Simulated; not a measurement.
# Cr2F6, r2SCAN: a self-consistent calculation at fixed positions

Program: an electronic-structure code (development build), plane waves with its own PAW datasets. The cell matches entry 2102652 of the Crystallography Open Database, at 0.995 times its volume per atom.

## Input

Lengths are in Å, energies in eV and positions fractional. Keys for the starting density, mixing and convergence are left out.

```yaml
crystal:
  lattice:
    - [2.48879461, 1.43690541, 4.39703518]
    - [-2.48879461, 1.43690541, 4.39703518]
    - [0.0, -2.87381083, 4.39703518]
  atoms:
    - { symbol: Cr, position: [0.0, 0.0, 0.0] }
    - { symbol: Cr, position: [0.5, 0.5, 0.5] }
    - { symbol: F, position: [0.8653, 0.6347, 0.25] }
    - { symbol: F, position: [0.25, 0.8653, 0.6347] }
    - { symbol: F, position: [0.6347, 0.25, 0.8653] }
    - { symbol: F, position: [0.1347, 0.3653, 0.75] }
    - { symbol: F, position: [0.75, 0.1347, 0.3653] }
    - { symbol: F, position: [0.3653, 0.75, 0.1347] }
kpoints:
  mp_grid: { grid: [5, 5, 5], shift: [0.5, 0.5, 0.5] }
magnetization:
  spin_polarized: true
scf:
  occupations: { method: fermi_dirac, width: 0.0324 }
hamiltonian:
  pseudopotentials: { kind: paw }
  xc: r2scan
basis:
  ecutwfc: 500
```

## Result

- Free energy: -11631.3933 eV per cell, -1453.9242 eV per atom (its zero depends on the PAW datasets)
- Energy extrapolated to zero smearing: -11631.3933 eV per cell
- Valence electrons: 70
- k-points at the start of the run: 63 (the crystal's symmetry wasn't imposed)
- Spin: collinear
- Total spin moment of the cell: about 0.0 μB

Electrons near each atom are the smooth valence density's integral over a sphere (radii in Å: Cr 1.40, F 0.96). The spheres may overlap, only waves up to 11 Å⁻¹ are summed, and the values aren't ionic charges. The spin moments are the program's own, from other spheres that don't overlap.

| Atom | Electrons | Spin moment, μB |
|---|---|---|
| Cr 1 | 14.30 | -2.36 |
| Cr 2 | 14.30 | 2.36 |
| F 3 | 6.80 | 0.00 |
| F 4 | 6.80 | 0.00 |
| F 5 | 6.80 | 0.00 |
| F 6 | 6.80 | 0.00 |
| F 7 | 6.80 | 0.00 |
| F 8 | 6.80 | 0.00 |

Long-wave Fourier components of the smooth valence density, as its integral over the cell times exp(-iG·r), in electrons:

| h k l | d, Å | Re | Im |
|---|---|---|---|
| 1 0 1 | 3.608 | 26.1 | 0.00 |
| 0 1 1 | 3.608 | 26.1 | 0.00 |
| 1 1 0 | 3.608 | 26.1 | 0.00 |
| 2 1 1 | 2.619 | 11.7 | 0.00 |
| 1 2 1 | 2.619 | 11.7 | 0.00 |
| 1 1 2 | 2.619 | 11.7 | 0.00 |
| 1 -1 0 | 2.489 | 2.76 | 0.00 |
| 0 1 -1 | 2.489 | 2.76 | 0.00 |
| 1 0 -1 | 2.489 | 2.76 | 0.00 |
| 2 2 2 | 2.199 | -11.8 | 0.00 |
| 0 2 1 | 2.166 | -20.1 | 0.00 |
| 2 0 1 | 2.166 | 20.1 | 0.00 |
| 0 1 2 | 2.166 | 20.1 | 0.00 |
| 1 0 2 | 2.166 | -20.1 | 0.00 |

This state isn't known to be the ground state.
